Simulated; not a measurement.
# Re3Y, a composed functional: a self-consistent calculation at fixed positions

Program: an electronic-structure code (development build), plane waves with its own PAW datasets. The cell is a known structure type with other elements put in, at an estimated volume. It was generated, and needn't be a real material.

## Input

Lengths are in Å, energies in eV and positions fractional. Keys for the starting density, mixing and convergence are left out.

```yaml
crystal:
  lattice:
    - [4.027615, 0.0, 0.0]
    - [0.0, 4.027615, 0.0]
    - [0.0, 0.0, 4.027615]
  atoms:
    - { symbol: Re, position: [0.0, 0.5, 0.5] }
    - { symbol: Re, position: [0.5, 0.0, 0.5] }
    - { symbol: Re, position: [0.5, 0.5, 0.0] }
    - { symbol: "Y", position: [0.0, 0.0, 0.0] }
kpoints:
  mp_grid: { grid: [3, 3, 3], shift: [0, 0, 0] }
magnetization:
  spin_polarized: false
scf:
  occupations: { method: fermi_dirac, width: 0.0986 }
hamiltonian:
  pseudopotentials: { kind: paw }
  xc:
    exchange: pbe
    correlation: pbe
    exx: { coeff: 0.483, omega: 0.221 }
basis:
  ecutwfc: 420
```

## Result

The hybrid ran on the mesh above. Its free energy and density were then corrected to a 5×5×5 mesh, by adding the change that a PBE run showed between the two meshes.

- Free energy: -36459.9301 eV per cell, -9114.9825 eV per atom (its zero depends on the PAW datasets)
- Valence electrons: 56
- k-points at the start of the run: 4
- Spin: not polarised

Electrons near each atom are the smooth valence density's integral over a sphere (radii in Å: Re 1.40, Y 1.40). The spheres may overlap, only waves up to 11 Å⁻¹ are summed, and the values aren't ionic charges.

| Atom | Electrons |
|---|---|
| Re 1 | 13.76 |
| Re 2 | 13.76 |
| Re 3 | 13.76 |
| Y 4 | 9.54 |

Long-wave Fourier components of the smooth valence density, as its integral over the cell times exp(-iG·r), in electrons:

| h k l | d, Å | Re | Im |
|---|---|---|---|
| 0 0 1 | 4.028 | -3.38 | 0.00 |
| 0 1 0 | 4.028 | -3.38 | 0.00 |
| 1 0 0 | 4.028 | -3.38 | 0.00 |
| 0 1 1 | 2.848 | -2.79 | 0.00 |
| 0 1 -1 | 2.848 | -2.79 | 0.00 |
| 1 0 1 | 2.848 | -2.79 | 0.00 |
| 1 0 -1 | 2.848 | -2.79 | 0.00 |
| 1 1 0 | 2.848 | -2.79 | 0.00 |
| 1 -1 0 | 2.848 | -2.79 | 0.00 |
| 1 1 1 | 2.325 | 21.2 | 0.00 |
| 1 1 -1 | 2.325 | 21.2 | 0.00 |
| 1 -1 1 | 2.325 | 21.2 | 0.00 |
| 1 -1 -1 | 2.325 | 21.2 | 0.00 |
| 0 0 2 | 2.014 | 16.3 | 0.00 |

This state isn't known to be the ground state.
